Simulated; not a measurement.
# Pd8As4, r2SCAN: a self-consistent calculation at fixed positions

Program: an electronic-structure code (development build), plane waves with its own PAW datasets. The cell matches entry 9012381 of the Crystallography Open Database, at 0.968 times its volume per atom.

## Input

Lengths are in Å, energies in eV and positions fractional. Keys for the starting density, mixing and convergence are left out.

```yaml
crystal:
  lattice:
    - [1.60497313, 8.33102232, 0.0]
    - [1.60497313, -8.33102232, 0.0]
    - [0.0, 0.0, -6.50496352]
  atoms:
    - { symbol: Pd, position: [0.9644, 0.0356, 0.0] }
    - { symbol: Pd, position: [0.0356, 0.9644, 0.5] }
    - { symbol: Pd, position: [0.173, 0.827, 0.893] }
    - { symbol: Pd, position: [0.827, 0.173, 0.393] }
    - { symbol: Pd, position: [0.3276, 0.6724, 0.042] }
    - { symbol: Pd, position: [0.6724, 0.3276, 0.542] }
    - { symbol: Pd, position: [0.5892, 0.4108, 0.1647] }
    - { symbol: Pd, position: [0.4108, 0.5892, 0.6647] }
    - { symbol: As, position: [0.5567, 0.4433, 0.8116] }
    - { symbol: As, position: [0.4433, 0.5567, 0.3116] }
    - { symbol: As, position: [0.2073, 0.7927, 0.2744] }
    - { symbol: As, position: [0.7927, 0.2073, 0.7744] }
kpoints:
  mp_grid: { grid: [6, 6, 3], shift: [0.5, 0.5, 0.5] }
magnetization:
  spin_polarized: false
scf:
  occupations: { method: gaussian, width: 0.2651 }
  lower_state_search: "off"
hamiltonian:
  pseudopotentials: { kind: paw }
  xc: r2scan
basis:
  ecutwfc: 500
```

## Result

- Free energy: -75348.2307 eV per cell, -6279.0192 eV per atom (its zero depends on the PAW datasets)
- Energy extrapolated to zero smearing: -75348.1833 eV per cell
- Valence electrons: 204
- k-points at the start of the run: 24
- Spin: not polarised

Electrons near each atom are the smooth valence density's integral over a sphere (radii in Å: Pd 1.40, As 1.40). The spheres may overlap, only waves up to 11 Å⁻¹ are summed, and the values aren't ionic charges.

| Atom | Electrons |
|---|---|
| Pd 1 | 17.52 |
| Pd 2 | 17.52 |
| Pd 3 | 17.56 |
| Pd 4 | 17.56 |
| Pd 5 | 17.63 |
| Pd 6 | 17.63 |
| Pd 7 | 17.57 |
| Pd 8 | 17.57 |
| As 9 | 14.51 |
| As 10 | 14.51 |
| As 11 | 14.39 |
| As 12 | 14.39 |

Long-wave Fourier components of the smooth valence density, as the integral over the cell of the density times exp(-iG·r), in electrons:

| h k l | d, Å | Re | Im |
|---|---|---|---|
| 1 -1 0 | 8.331 | 4.15 | 0.00 |
| 1 -1 1 | 5.127 | 1.14 | -0.42 |
| 1 -1 -1 | 5.127 | -1.14 | -0.42 |
| 2 -2 0 | 4.165 | -5.74 | 0.00 |
| 2 -2 1 | 3.508 | 0.20 | -5.59 |
| 2 -2 -1 | 3.508 | -0.20 | -5.59 |
| 0 0 2 | 3.252 | 4.83 | 11.0 |
| 0 1 0 | 3.152 | -10.8 | 0.00 |
| 1 0 0 | 3.152 | -10.8 | 0.00 |
| 1 -1 2 | 3.030 | 7.54 | -9.91 |
| 1 -1 -2 | 3.030 | 7.54 | 9.91 |
| 0 1 1 | 2.837 | 7.26 | 18.0 |
| 0 1 -1 | 2.837 | -7.26 | 18.0 |
| 1 0 1 | 2.837 | -7.26 | -18.0 |

This state isn't known to be the ground state.
